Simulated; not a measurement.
# Cu4Ce2, PBE +U: a self-consistent calculation at fixed positions

Program: an electronic-structure code (development build), plane waves with its own PAW datasets. The cell is a known structure type with other elements put in, at an estimated volume. It was generated, and needn't be a real material.

## Input

Lengths are in Å, energies in eV and positions fractional. Keys for the starting density, mixing and convergence are left out.

```yaml
crystal:
  lattice:
    - [2.30774674, 3.99713237, 0.0]
    - [-2.30774674, 3.99713237, 0.0]
    - [0.0, 0.0, 5.83193305]
  atoms:
    - { symbol: Cu, position: [0.0, 0.0, 0.0], spin: 1.0 }
    - { symbol: Cu, position: [0.0, 0.0, 0.5], spin: -1.0 }
    - { symbol: Ce, position: [0.3333, 0.3334, 0.25], spin: 1.0 }
    - { symbol: Ce, position: [0.6666, 0.6667, 0.75], spin: -1.0 }
    - { symbol: Cu, position: [0.3333, 0.3334, 0.75], spin: 1.0 }
    - { symbol: Cu, position: [0.6666, 0.6667, 0.25], spin: -1.0 }
kpoints:
  mp_grid: { grid: [5, 5, 3], shift: [0.0, 0.0, 0.5] }
magnetization:
  spin_polarized: true
scf:
  occupations: { method: fermi_dirac, width: 0.0337 }
hamiltonian:
  pseudopotentials: { kind: paw }
  xc: pbe
  hubbard:
    projectors: all-electron-ortho-atomic
    sites: [{ species: Ce, l: f, u: 5.58, j: 0.78 }]
basis:
  ecutwfc: 420
```

## Result

- Free energy: -39649.6067 eV per cell, -6608.2678 eV per atom (its zero depends on the PAW datasets)
- Energy extrapolated to zero smearing: -39649.6009 eV per cell
- Valence electrons: 100
- k-points at the start of the run: 38
- Spin: collinear
- Total spin moment of the cell: about 0.0 μB

Electrons near each atom are the smooth valence density's integral over a sphere (radii in Å: Cu 1.40, Ce 1.40). The spheres may overlap, only waves up to 11 Å⁻¹ are summed, and the values aren't ionic charges. The spin moments are the program's own, from other spheres that don't overlap.

| Atom | Electrons | Spin moment, μB |
|---|---|---|
| Cu 1 | 18.42 | 0.00 |
| Cu 2 | 18.42 | 0.00 |
| Ce 3 | 9.56 | 0.96 |
| Ce 4 | 9.56 | -0.96 |
| Cu 5 | 18.71 | 0.00 |
| Cu 6 | 18.71 | 0.00 |

Long-wave Fourier components of the smooth valence density, as the integral over the cell of the density times exp(-iG·r), in electrons:

| h k l | d, Å | Re | Im |
|---|---|---|---|
| 0 1 0 | 3.997 | 9.44 | 0.01 |
| 1 0 0 | 3.997 | 9.44 | -0.01 |
| 1 1 0 | 3.997 | 9.45 | 0.00 |
| 0 1 1 | 3.297 | 17.1 | -0.01 |
| 0 1 -1 | 3.297 | -17.0 | 0.01 |
| 1 0 1 | 3.297 | 17.1 | 0.01 |
| 1 0 -1 | 3.297 | -17.0 | -0.01 |
| 1 1 1 | 3.297 | -17.0 | 0.00 |
| 1 1 -1 | 3.297 | 17.1 | 0.00 |
| 0 0 2 | 2.916 | -8.77 | 0.00 |
| 0 1 2 | 2.356 | 41.0 | 0.00 |
| 0 1 -2 | 2.356 | 41.0 | 0.00 |
| 1 0 2 | 2.356 | 41.0 | 0.00 |
| 1 0 -2 | 2.356 | 41.0 | 0.00 |

This state isn't known to be the ground state. An open f shell has many self-consistent states, and a run often ends in a higher one.
